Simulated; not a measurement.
# BaAg2S2, a composed functional: a self-consistent calculation at fixed positions

Program: an electronic-structure code (development build), plane waves with its own PAW datasets. The cell is strained, with displaced atoms. It was generated, and needn't be a real material.

## Input

Lengths are in Å, energies in eV and positions fractional. Keys for the starting density, mixing and convergence are left out.

```yaml
crystal:
  lattice:
    - [4.247257, -0.028302, -0.054021]
    - [-2.148138, 3.632464, 0.089099]
    - [-0.088606, 0.117592, 7.033068]
  atoms:
    - { symbol: Ba, position: [0.951043, 0.049213, 0.999015] }
    - { symbol: Ag, position: [0.374611, 0.703922, 0.628647] }
    - { symbol: Ag, position: [0.601782, 0.329767, 0.397673] }
    - { symbol: S, position: [0.321297, 0.633321, 0.290426] }
    - { symbol: S, position: [0.641453, 0.258971, 0.767511] }
kpoints:
  mp_grid: { grid: [3, 3, 2], shift: [0, 0, 0] }
magnetization:
  spin_polarized: false
scf:
  occupations: { method: fermi_dirac }
hamiltonian:
  pseudopotentials: { kind: paw }
  xc: { exchange: pbe, correlation: pbe, exx: { coeff: 0.075 } }
basis:
  ecutwfc: 420
```

## Result

The hybrid ran on the mesh above. Its free energy and density were then corrected to a 5×5×3 mesh, by adding the change that a PBE run showed between the two meshes.

- Free energy: -22940.5887 eV per cell, -4588.1177 eV per atom (its zero depends on the PAW datasets)
- Valence electrons: 60
- k-points at the start of the run: 10
- Spin: not polarised

Electrons near each atom are the smooth valence density's integral over a sphere (radii in Å: Ba 1.40, Ag 1.40, S 1.32). The spheres may overlap, only waves up to 11 Å⁻¹ are summed, and the values aren't ionic charges.

| Atom | Electrons |
|---|---|
| Ba 1 | 7.55 |
| Ag 2 | 18.29 |
| Ag 3 | 18.24 |
| S 4 | 5.55 |
| S 5 | 5.63 |

Long-wave Fourier components of the smooth valence density, as the integral over the cell of the density times exp(-iG·r), in electrons:

| h k l | d, Å | Re | Im |
|---|---|---|---|
| 0 0 1 | 7.028 | -18.9 | 2.31 |
| 1 -1 0 | 3.682 | -8.92 | 2.02 |
| 1 0 0 | 3.641 | -20.7 | -0.59 |
| 0 1 0 | 3.616 | -8.90 | -1.19 |
| 0 0 2 | 3.514 | 1.42 | 1.91 |
| 1 -1 -1 | 3.315 | 21.0 | 8.64 |
| 0 1 1 | 3.261 | 1.01 | 1.31 |
| 1 0 -1 | 3.239 | 12.3 | 3.29 |
| 1 0 1 | 3.227 | 25.4 | 1.28 |
| 1 -1 1 | 3.211 | -2.68 | -0.78 |
| 0 1 -1 | 3.173 | 22.7 | -4.37 |
| 1 -1 -2 | 2.593 | -16.0 | -5.68 |
| 0 1 2 | 2.564 | 22.1 | -5.90 |
| 1 0 -2 | 2.534 | 15.7 | 4.33 |

This state isn't known to be the ground state.
